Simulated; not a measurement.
# CoS4Mo2, PBE +U: a self-consistent calculation at fixed positions

Program: an electronic-structure code (development build), plane waves with its own PAW datasets. The cell matches entry 2106827 of the Crystallography Open Database, at 1.035 times its volume per atom.

## Input

Lengths are in Å, energies in eV and positions fractional. Keys for the starting density, mixing and convergence are left out.

```yaml
crystal:
  lattice:
    - [0.0, 3.314797, 0.0]
    - [3.737295, -1.657399, 5.221661]
    - [2.883702, 0.0, -5.221661]
  atoms:
    - { symbol: Co, position: [0.0, 0.0, 0.0] }
    - { symbol: S, position: [0.3622, 0.7244, 0.0228] }
    - { symbol: S, position: [0.6378, 0.2756, 0.9772] }
    - { symbol: S, position: [0.1045, 0.209, 0.4411] }
    - { symbol: S, position: [0.8955, 0.791, 0.5589] }
    - { symbol: Mo, position: [0.2569, 0.5138, 0.3095] }
    - { symbol: Mo, position: [0.7431, 0.4862, 0.6905] }
kpoints:
  mp_grid: { grid: [6, 3, 4], shift: [0.5, 0.5, 0.5] }
magnetization:
  spin_polarized: false
scf:
  occupations: { method: cold, width: 0.05 }
  lower_state_search: "off"
hamiltonian:
  pseudopotentials: { kind: paw }
  xc: pbe
  hubbard:
    projectors: all-electron-ortho-atomic
    sites:
      - { species: Co, l: d, u_eff: 2.95 }
      - { species: Mo, l: d, u_eff: 1.19 }
basis:
  ecutwfc: 420
```

## Result

- Free energy: -18645.7092 eV per cell, -2663.6727 eV per atom (its zero depends on the PAW datasets)
- Energy extrapolated to zero smearing: -18645.7090 eV per cell
- Valence electrons: 69
- k-points at the start of the run: 36
- Spin: not polarised

Electrons near each atom are the smooth valence density's integral over a sphere (radii in Å: Co 1.39, S 1.32, Mo 1.40). The spheres may overlap, only waves up to 11 Å⁻¹ are summed, and the values aren't ionic charges.

| Atom | Electrons |
|---|---|
| Co 1 | 16.64 |
| S 2 | 5.44 |
| S 3 | 5.44 |
| S 4 | 5.54 |
| S 5 | 5.54 |
| Mo 6 | 12.79 |
| Mo 7 | 12.79 |

Eigenvalues of the Hubbard occupation matrices (for one spin):

- Co 1 3d: 0.43 0.64 0.95 0.96 0.97
- Mo 6 4d: 0.41 0.43 0.53 0.62 0.62
- Mo 7 4d: 0.41 0.43 0.53 0.62 0.62

Long-wave Fourier components of the smooth valence density, as its integral over the cell times exp(-iG·r), in electrons:

| h k l | d, Å | Re | Im |
|---|---|---|---|
| 0 1 0 | 5.796 | -6.84 | 0.00 |
| 0 0 1 | 5.384 | 7.44 | 0.00 |
| 0 1 -1 | 5.222 | 19.9 | 0.00 |
| 0 1 1 | 3.300 | 17.1 | 0.00 |
| 0 2 -1 | 3.188 | 10.2 | 0.00 |
| 1 0 0 | 3.187 | 13.1 | 0.00 |
| 1 -1 0 | 3.187 | 13.1 | 0.00 |
| 0 1 -2 | 2.980 | 19.9 | 0.00 |
| 0 2 0 | 2.898 | 18.1 | 0.00 |
| 1 -1 1 | 2.897 | 21.3 | 0.00 |
| 1 0 -1 | 2.897 | 21.3 | 0.00 |
| 0 0 2 | 2.692 | 9.15 | 0.00 |
| 0 2 -2 | 2.611 | -6.23 | 0.00 |
| 1 0 1 | 2.611 | -6.99 | 0.00 |

This state isn't known to be the ground state.
